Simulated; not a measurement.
# O8Cr3K, PBE +U: a self-consistent calculation at fixed positions

Program: an electronic-structure code (development build), plane waves with its own PAW datasets. The cell matches entry 1528206 of the Crystallography Open Database, at 0.984 times its volume per atom.

## Input

Lengths are in Å, energies in eV and positions fractional. Keys for the starting density, mixing and convergence are left out.

```yaml
crystal:
  lattice:
    - [4.27341614, 2.71831638, 0.0]
    - [4.27341614, -2.71831638, 0.0]
    - [0.8801059, 0.0, -7.54881331]
  atoms:
    - { symbol: O, position: [0.225, 0.225, 0.449] }
    - { symbol: O, position: [0.775, 0.775, 0.551] }
    - { symbol: O, position: [0.274, 0.774, 0.685] }
    - { symbol: O, position: [0.226, 0.726, 0.315] }
    - { symbol: O, position: [0.726, 0.226, 0.315] }
    - { symbol: O, position: [0.774, 0.274, 0.685] }
    - { symbol: Cr, position: [0.0, 0.0, 0.5] }
    - { symbol: Cr, position: [0.625, 0.625, 0.707] }
    - { symbol: Cr, position: [0.375, 0.375, 0.293] }
    - { symbol: K, position: [0.0, 0.0, 0.0] }
    - { symbol: O, position: [0.682, 0.682, 0.892] }
    - { symbol: O, position: [0.318, 0.318, 0.108] }
kpoints:
  mp_grid: { grid: [4, 4, 3], shift: [0.0, 0.0, 0.0] }
magnetization:
  spin_polarized: true
scf:
  occupations: { method: methfessel_paxton, width: 0.0132 }
hamiltonian:
  pseudopotentials: { kind: paw }
  xc: pbe
  hubbard:
    projectors: all-electron-ortho-atomic
    sites: [{ species: Cr, l: d, u: 7.15, j: 0.53 }]
basis:
  ecutwfc: 420
```

## Result

- Free energy: -16193.4562 eV per cell, -1349.4547 eV per atom (its zero depends on the PAW datasets)
- Energy extrapolated to zero smearing: -16193.4562 eV per cell
- Valence electrons: 99
- k-points at the start of the run: 17
- Spin: collinear
- Total spin moment of the cell: about 3.0 μB

Electrons near each atom are the smooth valence density's integral over a sphere (radii in Å: O 0.95, Cr 1.40, K 1.40). The spheres may overlap, only waves up to 11 Å⁻¹ are summed, and the values aren't ionic charges. The spin moments are the program's own, from other spheres that don't overlap.

| Atom | Electrons | Spin moment, μB |
|---|---|---|
| O 1 | 5.77 | -0.07 |
| O 2 | 5.77 | -0.07 |
| O 3 | 5.80 | -0.03 |
| O 4 | 5.80 | -0.03 |
| O 5 | 5.80 | -0.03 |
| O 6 | 5.80 | -0.03 |
| Cr 7 | 14.01 | 2.37 |
| Cr 8 | 17.47 | 0.14 |
| Cr 9 | 17.47 | 0.14 |
| K 10 | 7.83 | 0.00 |
| O 11 | 5.79 | -0.02 |
| O 12 | 5.79 | -0.02 |

Long-wave Fourier components of the smooth valence density, as its integral over the cell times exp(-iG·r), in electrons:

| h k l | d, Å | Re | Im |
|---|---|---|---|
| 0 0 1 | 7.549 | -22.8 | 0.00 |
| 0 1 0 | 4.578 | -0.70 | 0.00 |
| 1 0 0 | 4.578 | -0.70 | 0.00 |
| 1 1 0 | 4.245 | 20.5 | 0.00 |
| 0 1 1 | 4.028 | -28.8 | 0.00 |
| 1 0 1 | 4.028 | -28.8 | 0.00 |
| 1 1 1 | 3.898 | 21.5 | 0.00 |
| 0 1 -1 | 3.811 | 17.9 | 0.00 |
| 1 0 -1 | 3.811 | 17.9 | 0.00 |
| 0 0 2 | 3.774 | -5.06 | 0.00 |
| 1 1 -1 | 3.529 | -36.1 | 0.00 |
| 0 1 2 | 3.006 | 29.6 | 0.00 |
| 1 0 2 | 3.006 | 29.6 | 0.00 |
| 1 1 2 | 2.998 | -10.6 | 0.00 |

This state isn't known to be the ground state.
